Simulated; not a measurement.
# Ag2Ce2, LDA: a self-consistent calculation at fixed positions

Program: an electronic-structure code (development build), plane waves with its own PAW datasets. The cell matches entry 9008797 of the Crystallography Open Database, at 0.965 times its volume per atom.

## Input

Lengths are in Å, energies in eV and positions fractional. Keys for the starting density, mixing and convergence are left out.

```yaml
crystal:
  lattice:
    - [7.37439411, 0.0, 0.0]
    - [0.0, 3.68719705, 0.0]
    - [0.0, 0.0, 3.68719705]
  atoms:
    - { symbol: Ag, position: [0.0, 0.0, 0.0] }
    - { symbol: Ag, position: [0.5, 0.0, 0.0] }
    - { symbol: Ce, position: [0.25, 0.5, 0.5], spin: 1, spin_axis: [-0.76069, -0.59984, -0.24808] }
    - { symbol: Ce, position: [0.75, 0.5, 0.5], spin: 1, spin_axis: [0.07652, -0.05937, -0.9953] }
kpoints:
  mp_grid: { grid: [3, 5, 5], shift: [0.0, 0.5, 0.5] }
magnetization:
  noncollinear: true
  spin_orbit: false
scf:
  occupations: { method: fermi_dirac }
hamiltonian:
  pseudopotentials: { kind: paw }
  xc: lda
basis:
  ecutwfc: 420
```

## Result

- Free energy: -27711.4981 eV per cell, -6927.8745 eV per atom (its zero depends on the PAW datasets)
- Energy extrapolated to zero smearing: -27711.2477 eV per cell
- Valence electrons: 62
- k-points at the start of the run: 12
- Spin: spinor wavefunctions
- Total spin moment of the cell: about (0.0, 0.0, 0.1) μB

Electrons near each atom are the smooth valence density's integral over a sphere (radii in Å: Ag 1.40, Ce 1.40). The spheres may overlap, only waves up to 11 Å⁻¹ are summed, and the values aren't ionic charges. The spin moments are the program's own, under a smooth weight round each atom that overlaps its neighbours', so an atom can show some of a neighbour's spin and they needn't add up to the total.

| Atom | Electrons | Spin moment (x, y, z), μB |
|---|---|---|
| Ag 1 | 18.16 | 0.00, 0.00, 0.00 |
| Ag 2 | 18.16 | 0.00, 0.00, 0.00 |
| Ce 3 | 9.33 | -0.46, -0.29, 0.46 |
| Ce 4 | 9.33 | 0.49, 0.32, -0.40 |

Long-wave Fourier components of the smooth valence density, as its integral over the cell times exp(-iG·r), in electrons:

| h k l | d, Å | Re | Im |
|---|---|---|---|
| 2 0 0 | 3.687 | 16.5 | 0.00 |
| 0 0 1 | 3.687 | 16.5 | 0.00 |
| 0 1 0 | 3.687 | 16.5 | 0.00 |
| 2 0 1 | 2.607 | 29.4 | 0.00 |
| 2 0 -1 | 2.607 | 29.4 | 0.00 |
| 2 1 0 | 2.607 | 29.4 | 0.00 |
| 2 -1 0 | 2.607 | 29.4 | 0.00 |
| 0 1 1 | 2.607 | 29.4 | 0.00 |
| 0 1 -1 | 2.607 | 29.4 | 0.00 |
| 2 1 1 | 2.129 | 13.7 | 0.00 |
| 2 1 -1 | 2.129 | 13.7 | 0.00 |
| 2 -1 1 | 2.129 | 13.7 | 0.00 |
| 2 -1 -1 | 2.129 | 13.7 | 0.00 |
| 4 0 0 | 1.844 | 16.7 | 0.00 |

This state isn't known to be the ground state. An open f shell has many self-consistent states, and a run often ends in a higher one.
